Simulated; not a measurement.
# BaTiB3, PBE: a self-consistent calculation at fixed positions

Program: an electronic-structure code (development build), plane waves with its own PAW datasets. The cell is a known structure type with other elements put in, then strained and with its atoms displaced. It was generated, and needn't be a real material.

## Input

Lengths are in Å, energies in eV and positions fractional. Keys for the starting density, mixing and convergence are left out.

```yaml
crystal:
  lattice:
    - [3.942408, -0.006555, -0.004194]
    - [0.004523, 3.896282, 0.036258]
    - [0.006866, 0.04717, 3.946694]
  atoms:
    - { symbol: Ba, position: [0.003656, 0.995664, 0.987701] }
    - { symbol: Ti, position: [0.492076, 0.48928, 0.495474] }
    - { symbol: B, position: [0.518168, 0.540469, 0.987086] }
    - { symbol: B, position: [0.013177, 0.524192, 0.502151] }
    - { symbol: B, position: [0.509903, 0.017479, 0.487157] }
kpoints:
  mp_grid: { grid: [5, 5, 5], shift: [0.5, 0.0, 0.5] }
magnetization:
  spin_polarized: false
scf:
  occupations: { method: fermi_dirac }
  lower_state_search: "off"
hamiltonian:
  pseudopotentials: { kind: paw }
  xc: pbe
basis:
  ecutwfc: 420
```

## Result

- Free energy: -8908.8287 eV per cell, -1781.7657 eV per atom (its zero depends on the PAW datasets)
- Energy extrapolated to zero smearing: -8908.7743 eV per cell
- Valence electrons: 31
- k-points at the start of the run: 63
- Spin: not polarised

Electrons near each atom are the smooth valence density's integral over a sphere (radii in Å: Ba 1.40, Ti 1.40, B 1.15). The spheres may overlap, only waves up to 11 Å⁻¹ are summed, and the values aren't ionic charges.

| Atom | Electrons |
|---|---|
| Ba 1 | 7.76 |
| Ti 2 | 12.63 |
| B 3 | 2.84 |
| B 4 | 2.88 |
| B 5 | 2.93 |

Long-wave Fourier components of the smooth valence density, as its integral over the cell times exp(-iG·r), in electrons:

| h k l | d, Å | Re | Im |
|---|---|---|---|
| 0 0 1 | 3.946 | -5.59 | 0.19 |
| 1 0 0 | 3.942 | -5.54 | -0.39 |
| 0 1 0 | 3.896 | -5.47 | 0.11 |
| 0 1 1 | 2.802 | 8.79 | 1.02 |
| 1 0 1 | 2.790 | 8.79 | 0.90 |
| 1 0 -1 | 2.788 | 8.80 | 0.01 |
| 1 -1 0 | 2.772 | 8.70 | -0.23 |
| 1 1 0 | 2.770 | 8.66 | 0.87 |
| 0 1 -1 | 2.743 | 8.71 | 0.58 |
| 1 1 1 | 2.284 | -1.76 | -1.18 |
| 1 -1 -1 | 2.284 | -1.76 | 0.13 |
| 1 -1 1 | 2.253 | -1.89 | 0.28 |
| 1 1 -1 | 2.251 | -1.97 | -1.29 |
| 0 0 2 | 1.973 | 6.92 | 0.53 |

This state isn't known to be the ground state.
